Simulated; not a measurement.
# LaCoO3, LC-ωPBE: a self-consistent calculation at fixed positions

Program: an electronic-structure code (development build), plane waves with its own PAW datasets. The cell matches entry 4124852 of the Crystallography Open Database, at 1.049 times its volume per atom.

## Input

Lengths are in Å, energies in eV and positions fractional. Keys for the starting density, mixing and convergence are left out.

```yaml
crystal:
  lattice:
    - [3.881268, 0.0, 0.0]
    - [0.0, 3.881268, 0.0]
    - [0.0, 0.0, 3.881268]
  atoms:
    - { symbol: La, position: [0.0, 0.0, 0.0] }
    - { symbol: Co, position: [0.5, 0.5, 0.5], spin: 3.0 }
    - { symbol: O, position: [0.5, 0.5, 0.0] }
    - { symbol: O, position: [0.0, 0.5, 0.5] }
    - { symbol: O, position: [0.5, 0.0, 0.5] }
kpoints:
  mp_grid: { grid: [3, 3, 3], shift: [0, 0, 0] }
magnetization:
  spin_polarized: true
scf:
  occupations: { method: methfessel_paxton, width: 0.2677 }
hamiltonian:
  pseudopotentials: { kind: paw }
  xc: lc_wpbe
basis:
  ecutwfc: 420
```

## Result

The hybrid ran on the mesh above. Its free energy and density were then corrected to a 5×5×5 mesh, by adding the change that a PBE run showed between the two meshes.

- Free energy: -13082.0222 eV per cell, -2616.4044 eV per atom (its zero depends on the PAW datasets)
- Valence electrons: 46
- Spin: collinear, with every site's spin moment under 0.01 μB

Electrons near each atom are the smooth valence density's integral over a sphere (radii in Å: La 1.40, Co 1.39, O 0.95). The spheres may overlap, only waves up to 11 Å⁻¹ are summed, and the values aren't ionic charges.

| Atom | Electrons |
|---|---|
| La 1 | 7.96 |
| Co 2 | 17.54 |
| O 3 | 5.73 |
| O 4 | 5.73 |
| O 5 | 5.73 |

Long-wave Fourier components of the smooth valence density, as its integral over the cell times exp(-iG·r), in electrons:

| h k l | d, Å | Re | Im |
|---|---|---|---|
| 0 0 1 | 3.881 | -13.2 | 0.00 |
| 0 1 0 | 3.881 | -13.2 | 0.00 |
| 1 0 0 | 3.881 | -13.2 | 0.00 |
| 0 1 1 | 2.744 | 10.8 | 0.00 |
| 0 1 -1 | 2.744 | 10.9 | 0.00 |
| 1 0 1 | 2.744 | 10.8 | 0.00 |
| 1 0 -1 | 2.744 | 10.9 | 0.00 |
| 1 1 0 | 2.744 | 10.8 | 0.00 |
| 1 -1 0 | 2.744 | 10.9 | 0.00 |
| 1 1 1 | 2.241 | 2.25 | 0.00 |
| 1 1 -1 | 2.241 | 2.24 | 0.00 |
| 1 -1 1 | 2.241 | 2.24 | 0.00 |
| 1 -1 -1 | 2.241 | 2.24 | 0.00 |
| 0 0 2 | 1.941 | 19.1 | 0.00 |

This state isn't known to be the ground state. A hybrid can settle in a wrong state on a partly filled d or f shell, so these values are doubtful.
